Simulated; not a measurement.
# In4Sr2As4, PBE0: a self-consistent calculation at fixed positions

Program: an electronic-structure code (development build), plane waves with its own PAW datasets. The cell matches entry 7707646 of the Crystallography Open Database, at 1.014 times its volume per atom.

## Input

Lengths are in Å, energies in eV and positions fractional. Keys for the starting density, mixing and convergence are left out.

```yaml
crystal:
  lattice:
    - [2.120888, 3.673482, 0.0]
    - [-2.120888, 3.673482, 0.0]
    - [0.0, 0.0, 18.193962]
  atoms:
    - { symbol: In, position: [0.33333, 0.33334, 0.1736] }
    - { symbol: In, position: [0.66667, 0.66666, 0.6736] }
    - { symbol: In, position: [0.33333, 0.33334, 0.3264] }
    - { symbol: In, position: [0.66667, 0.66666, 0.8264] }
    - { symbol: Sr, position: [0.0, 0.0, 0.0] }
    - { symbol: Sr, position: [0.0, 0.0, 0.5] }
    - { symbol: As, position: [0.33333, 0.33334, 0.60916] }
    - { symbol: As, position: [0.66667, 0.66666, 0.10916] }
    - { symbol: As, position: [0.33333, 0.33334, 0.89084] }
    - { symbol: As, position: [0.66667, 0.66666, 0.39084] }
kpoints:
  mp_grid: { grid: [3, 3, 1], shift: [0, 0, 0] }
magnetization:
  spin_polarized: false
scf:
  occupations: { method: fermi_dirac, width: 0.0531 }
hamiltonian:
  pseudopotentials: { kind: paw }
  xc: pbe0
basis:
  ecutwfc: 420
```

## Result

The hybrid ran on the mesh above. Its free energy and density were then corrected to a 5×5×1 mesh, by adding the change that a PBE run showed between the two meshes.

- Free energy: -48933.2837 eV per cell, -4893.3284 eV per atom (its zero depends on the PAW datasets)
- Valence electrons: 132
- k-points at the start of the run: 3
- Spin: not polarised

Electrons near each atom are the smooth valence density's integral over a sphere (radii in Å: In 1.40, Sr 1.40, As 1.40). The spheres may overlap, only waves up to 11 Å⁻¹ are summed, and the values aren't ionic charges.

| Atom | Electrons |
|---|---|
| In 1 | 11.44 |
| In 2 | 11.44 |
| In 3 | 11.44 |
| In 4 | 11.44 |
| Sr 5 | 8.02 |
| Sr 6 | 8.02 |
| As 7 | 14.17 |
| As 8 | 14.17 |
| As 9 | 14.17 |
| As 10 | 14.17 |

Long-wave Fourier components of the smooth valence density, as its integral over the cell times exp(-iG·r), in electrons:

| h k l | d, Å | Re | Im |
|---|---|---|---|
| 0 0 2 | 9.097 | 1.41 | 0.00 |
| 0 0 4 | 4.548 | -45.9 | 0.00 |
| 0 1 0 | 3.674 | -29.2 | 0.00 |
| 1 0 0 | 3.674 | -29.2 | 0.00 |
| 1 1 0 | 3.674 | -29.2 | 0.00 |
| 0 1 1 | 3.601 | -1.93 | 0.00 |
| 0 1 -1 | 3.601 | 1.93 | 0.00 |
| 1 0 1 | 3.601 | -1.93 | 0.00 |
| 1 0 -1 | 3.601 | 1.93 | 0.00 |
| 1 1 1 | 3.601 | 1.93 | 0.00 |
| 1 1 -1 | 3.601 | -1.93 | 0.00 |
| 0 1 2 | 3.406 | 15.9 | 0.00 |
| 0 1 -2 | 3.406 | 15.9 | 0.00 |
| 1 0 2 | 3.406 | 15.9 | 0.00 |

This state isn't known to be the ground state.
